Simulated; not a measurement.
# Cl8K2Au2, LDA: a self-consistent calculation at fixed positions

Program: an electronic-structure code (development build), plane waves with its own PAW datasets. The cell is a known structure type with other elements put in, at an estimated volume. It was generated, and needn't be a real material.

## Input

Lengths are in Å, energies in eV and positions fractional. Keys for the starting density, mixing and convergence are left out.

```yaml
crystal:
  lattice:
    - [0.0, 5.904888, 0.0]
    - [1.346328, -2.952444, 6.112319]
    - [9.764775, 0.0, 0.0]
  atoms:
    - { symbol: Cl, position: [0.313, 0.0374, 0.1446] }
    - { symbol: Cl, position: [0.7756, 0.9626, 0.3554] }
    - { symbol: Cl, position: [0.687, 0.9626, 0.8554] }
    - { symbol: Cl, position: [0.2244, 0.0374, 0.6446] }
    - { symbol: K, position: [0.7263, 0.5, 0.75] }
    - { symbol: K, position: [0.2737, 0.5, 0.25] }
    - { symbol: Cl, position: [0.1645, 0.371, 0.9306] }
    - { symbol: Cl, position: [0.2935, 0.629, 0.5694] }
    - { symbol: Cl, position: [0.8355, 0.629, 0.0694] }
    - { symbol: Cl, position: [0.7065, 0.371, 0.4306] }
    - { symbol: Au, position: [0.0, 0.0, 0.0] }
    - { symbol: Au, position: [0.5, 0.0, 0.5] }
kpoints:
  mp_grid: { grid: [4, 3, 2], shift: [0.0, 0.0, 0.5] }
magnetization:
  spin_polarized: false
scf:
  occupations: { method: fermi_dirac }
  lower_state_search: "off"
hamiltonian:
  pseudopotentials: { kind: paw }
  xc: lda
basis:
  ecutwfc: 420
```

## Result

- Free energy: -37085.3892 eV per cell, -3090.4491 eV per atom (its zero depends on the PAW datasets)
- Energy extrapolated to zero smearing: -37085.3891 eV per cell
- Valence electrons: 112
- k-points at the start of the run: 12
- Spin: not polarised

Electrons near each atom are the smooth valence density's integral over a sphere (radii in Å: Cl 1.28, K 1.40, Au 1.40). The spheres may overlap, only waves up to 11 Å⁻¹ are summed, and the values aren't ionic charges.

| Atom | Electrons |
|---|---|
| Cl 1 | 6.19 |
| Cl 2 | 6.19 |
| Cl 3 | 6.19 |
| Cl 4 | 6.19 |
| K 5 | 7.77 |
| K 6 | 7.77 |
| Cl 7 | 6.20 |
| Cl 8 | 6.20 |
| Cl 9 | 6.20 |
| Cl 10 | 6.20 |
| Au 11 | 18.07 |
| Au 12 | 18.07 |

Long-wave Fourier components of the smooth valence density, as the integral over the cell of the density times exp(-iG·r), in electrons:

| h k l | d, Å | Re | Im |
|---|---|---|---|
| 0 1 0 | 6.112 | 25.0 | 0.00 |
| 1 0 0 | 5.317 | -1.93 | 0.00 |
| 1 -1 0 | 5.317 | 1.93 | 0.00 |
| 1 0 1 | 4.841 | 30.0 | 0.00 |
| 1 -1 -1 | 4.841 | 30.0 | 0.00 |
| 0 0 2 | 4.768 | 25.6 | 0.00 |
| 1 0 -1 | 4.470 | 38.1 | 0.00 |
| 1 -1 1 | 4.470 | 38.1 | 0.00 |
| 0 1 2 | 4.226 | 34.8 | 0.00 |
| 1 0 2 | 3.727 | -13.6 | 0.00 |
| 1 -1 -2 | 3.727 | 13.6 | 0.00 |
| 0 1 -2 | 3.420 | 20.3 | 0.00 |
| 1 0 -2 | 3.395 | 19.0 | 0.00 |
| 1 -1 2 | 3.395 | -19.0 | 0.00 |

This state isn't known to be the ground state.
